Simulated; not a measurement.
# BiPd, a composed functional: a self-consistent calculation at fixed positions

Program: an electronic-structure code (development build), plane waves with its own PAW datasets. The cell is a crystal's, with a point defect. It was generated, and needn't be a real material.

## Input

Lengths are in Å, energies in eV and positions fractional. Keys for the starting density, mixing and convergence are left out.

```yaml
crystal:
  lattice:
    - [-0.005512, 3.316533, 3.292132]
    - [3.344168, 0.017848, 3.268772]
    - [3.299126, 3.24813, 0.06289]
  atoms:
    - { symbol: Bi, position: [0.028295, 0.998203, 0.975891] }
    - { symbol: Pd, position: [0.263078, 0.251644, 0.204233] }
kpoints:
  mp_grid: { grid: [5, 5, 5], shift: [0.5, 0.0, 0.5] }
magnetization:
  spin_polarized: false
scf:
  occupations: { method: methfessel_paxton, width: 0.0955 }
  lower_state_search: "off"
hamiltonian:
  pseudopotentials: { kind: paw }
  xc:
    exchange: { pbe: { weight: 1.0, kappa: 1.006, mu: 0.1628 } }
    correlation: lda
basis:
  ecutwfc: 420
```

## Result

- Free energy: -19381.4996 eV per cell, -9690.7498 eV per atom (its zero depends on the PAW datasets)
- Energy extrapolated to zero smearing: -19381.4999 eV per cell
- Valence electrons: 33
- k-points at the start of the run: 63
- Spin: not polarised

Electrons near each atom are the smooth valence density's integral over a sphere (radii in Å: Bi 1.40, Pd 1.40). The spheres may overlap, only waves up to 11 Å⁻¹ are summed, and the values aren't ionic charges.

| Atom | Electrons |
|---|---|
| Bi 1 | 12.76 |
| Pd 2 | 17.16 |

Long-wave Fourier components of the smooth valence density, as its integral over the cell times exp(-iG·r), in electrons:

| h k l | d, Å | Re | Im |
|---|---|---|---|
| 1 0 0 | 3.827 | 8.50 | -15.3 |
| 1 1 1 | 3.819 | 7.09 | 13.3 |
| 0 1 0 | 3.789 | 9.55 | -13.5 |
| 0 0 1 | 3.721 | 13.3 | -11.5 |
| 0 1 1 | 3.324 | -3.48 | -2.02 |
| 1 0 1 | 3.272 | -3.59 | -2.76 |
| 1 1 0 | 3.248 | -3.90 | -0.28 |
| 1 -1 0 | 2.350 | 14.9 | -1.74 |
| 1 2 1 | 2.337 | 14.7 | 1.66 |
| 2 1 1 | 2.337 | 14.7 | -0.06 |
| 1 1 2 | 2.314 | 13.6 | 4.96 |
| 1 0 -1 | 2.309 | 13.8 | -5.07 |
| 0 1 -1 | 2.275 | 13.9 | -3.37 |
| 0 2 1 | 2.008 | 2.36 | 7.95 |

This state isn't known to be the ground state.
